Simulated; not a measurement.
# Ta2P, a composed functional: a self-consistent calculation at fixed positions

Program: an electronic-structure code (development build), plane waves with its own PAW datasets. The cell is a crystal's, with a point defect. It was generated, and needn't be a real material.

## Input

Lengths are in Å, energies in eV and positions fractional. Keys for the starting density, mixing and convergence are left out.

```yaml
crystal:
  lattice:
    - [0.030203, 3.319814, -0.030502]
    - [3.409699, 0.030203, -0.075026]
    - [1.84826, 1.727174, -5.618314]
  atoms:
    - { symbol: Ta, position: [0.004901, 0.988078, 0.020543] }
    - { symbol: Ta, position: [0.68964, 0.244831, 0.518736] }
    - { symbol: P, position: [0.236112, 0.728194, 0.475914] }
kpoints:
  mp_grid: { grid: [6, 6, 3], shift: [0.0, 0.0, 0.0] }
magnetization:
  spin_polarized: false
scf:
  occupations: { method: fermi_dirac }
  lower_state_search: "off"
hamiltonian:
  pseudopotentials: { kind: paw }
  xc: { exchange: r2scan, correlation: pbesol }
basis:
  ecutwfc: 500
```

## Result

- Free energy: -20672.5843 eV per cell, -6890.8614 eV per atom (its zero depends on the PAW datasets)
- Energy extrapolated to zero smearing: -20672.5374 eV per cell
- Valence electrons: 31
- k-points at the start of the run: 56
- Spin: not polarised

Electrons near each atom are the smooth valence density's integral over a sphere (radii in Å: Ta 1.40, P 1.39). The spheres may overlap, only waves up to 11 Å⁻¹ are summed, and the values aren't ionic charges.

| Atom | Electrons |
|---|---|
| Ta 1 | 10.73 |
| Ta 2 | 11.48 |
| P 3 | 5.29 |

Long-wave Fourier components of the smooth valence density, as its integral over the cell times exp(-iG·r), in electrons:

| h k l | d, Å | Re | Im |
|---|---|---|---|
| 0 0 1 | 5.561 | -3.75 | -0.67 |
| 0 1 1 | 3.299 | 8.48 | 4.89 |
| 0 1 0 | 3.217 | 6.86 | -4.56 |
| 1 0 1 | 3.196 | 8.21 | -5.97 |
| 1 0 0 | 3.165 | 4.36 | 4.28 |
| 0 0 2 | 2.780 | 12.9 | -2.44 |
| 0 1 2 | 2.566 | 3.53 | -4.98 |
| 1 0 2 | 2.495 | 4.47 | 2.48 |
| 0 1 -1 | 2.454 | 4.14 | 4.70 |
| 1 0 -1 | 2.451 | 7.24 | -2.67 |
| 1 1 1 | 2.398 | -0.77 | -2.13 |
| 1 -1 0 | 2.357 | -0.60 | -2.08 |
| 1 1 2 | 2.239 | 8.96 | 0.23 |
| 1 -1 -1 | 2.184 | 8.23 | 1.74 |

This state isn't known to be the ground state.
